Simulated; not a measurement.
# O6Tb2H6, r2SCAN: a self-consistent calculation at fixed positions

Program: an electronic-structure code (development build), plane waves with its own PAW datasets. The cell is strained, with displaced atoms. It was generated, and needn't be a real material.

## Input

Lengths are in Å, energies in eV and positions fractional. Keys for the starting density, mixing and convergence are left out.

```yaml
crystal:
  lattice:
    - [5.977478, 0.135008, -0.11476]
    - [-2.871819, 5.377229, -0.011518]
    - [-0.065494, -0.045403, 3.450203]
  atoms:
    - { symbol: O, position: [0.395269, 0.308611, 0.269671] }
    - { symbol: O, position: [0.11221, 0.407047, 0.786128] }
    - { symbol: O, position: [0.689686, 0.09948, 0.261252] }
    - { symbol: O, position: [0.595498, 0.689382, 0.765352] }
    - { symbol: O, position: [0.907079, 0.605215, 0.272034] }
    - { symbol: O, position: [0.297886, 0.897143, 0.749741] }
    - { symbol: Tb, position: [0.329838, 0.662024, 0.255955] }
    - { symbol: Tb, position: [0.702455, 0.340668, 0.771402] }
    - { symbol: H, position: [0.290145, 0.137528, 0.249854] }
    - { symbol: H, position: [0.130297, 0.288585, 0.722522] }
    - { symbol: H, position: [0.82655, 0.117293, 0.2298] }
    - { symbol: H, position: [0.726495, 0.854078, 0.766722] }
    - { symbol: H, position: [0.861104, 0.72473, 0.252787] }
    - { symbol: H, position: [0.136838, 0.86281, 0.735619] }
kpoints:
  mp_grid: { grid: [4, 4, 5], shift: [0.5, 0.0, 0.5] }
magnetization:
  spin_polarized: false
scf:
  occupations: { method: fermi_dirac }
  lower_state_search: standard
hamiltonian:
  pseudopotentials: { kind: paw }
  xc: r2scan
basis:
  ecutwfc: 500
```

## Result

- Free energy: -23418.8448 eV per cell, -1672.7746 eV per atom (its zero depends on the PAW datasets)
- Energy extrapolated to zero smearing: -23418.8445 eV per cell
- Valence electrons: 80
- k-points at the start of the run: 40
- Spin: not polarised

Electrons near each atom are the smooth valence density's integral over a sphere (radii in Å: O 0.95, Tb 1.40, H 0.66). The spheres may overlap, only waves up to 11 Å⁻¹ are summed, and the values aren't ionic charges.

| Atom | Electrons |
|---|---|
| O 1 | 5.93 |
| O 2 | 6.13 |
| O 3 | 6.14 |
| O 4 | 5.95 |
| O 5 | 6.03 |
| O 6 | 6.00 |
| Tb 7 | 16.97 |
| Tb 8 | 16.92 |
| H 9 | 1.13 |
| H 10 | 1.60 |
| H 11 | 1.69 |
| H 12 | 1.11 |
| H 13 | 1.30 |
| H 14 | 1.31 |

Long-wave Fourier components of the smooth valence density, as its integral over the cell times exp(-iG·r), in electrons:

| h k l | d, Å | Re | Im |
|---|---|---|---|
| 0 1 0 | 5.439 | -19.3 | 0.65 |
| 1 0 0 | 5.332 | -14.6 | 0.34 |
| 1 -1 0 | 5.141 | -19.3 | 1.57 |
| 0 0 1 | 3.447 | 1.10 | -0.17 |
| 1 1 0 | 3.161 | 13.6 | -1.39 |
| 1 -2 0 | 3.041 | 12.0 | -2.33 |
| 2 -1 0 | 2.985 | 12.9 | -5.19 |
| 1 0 -1 | 2.957 | 11.8 | -0.78 |
| 0 1 -1 | 2.945 | -11.2 | -0.99 |
| 1 -1 -1 | 2.891 | -10.2 | 1.80 |
| 0 1 1 | 2.880 | 8.84 | -1.96 |
| 1 0 1 | 2.837 | -11.0 | 3.36 |
| 1 -1 1 | 2.836 | 8.73 | -0.87 |
| 0 2 0 | 2.720 | -11.6 | 0.01 |

This state isn't known to be the ground state.
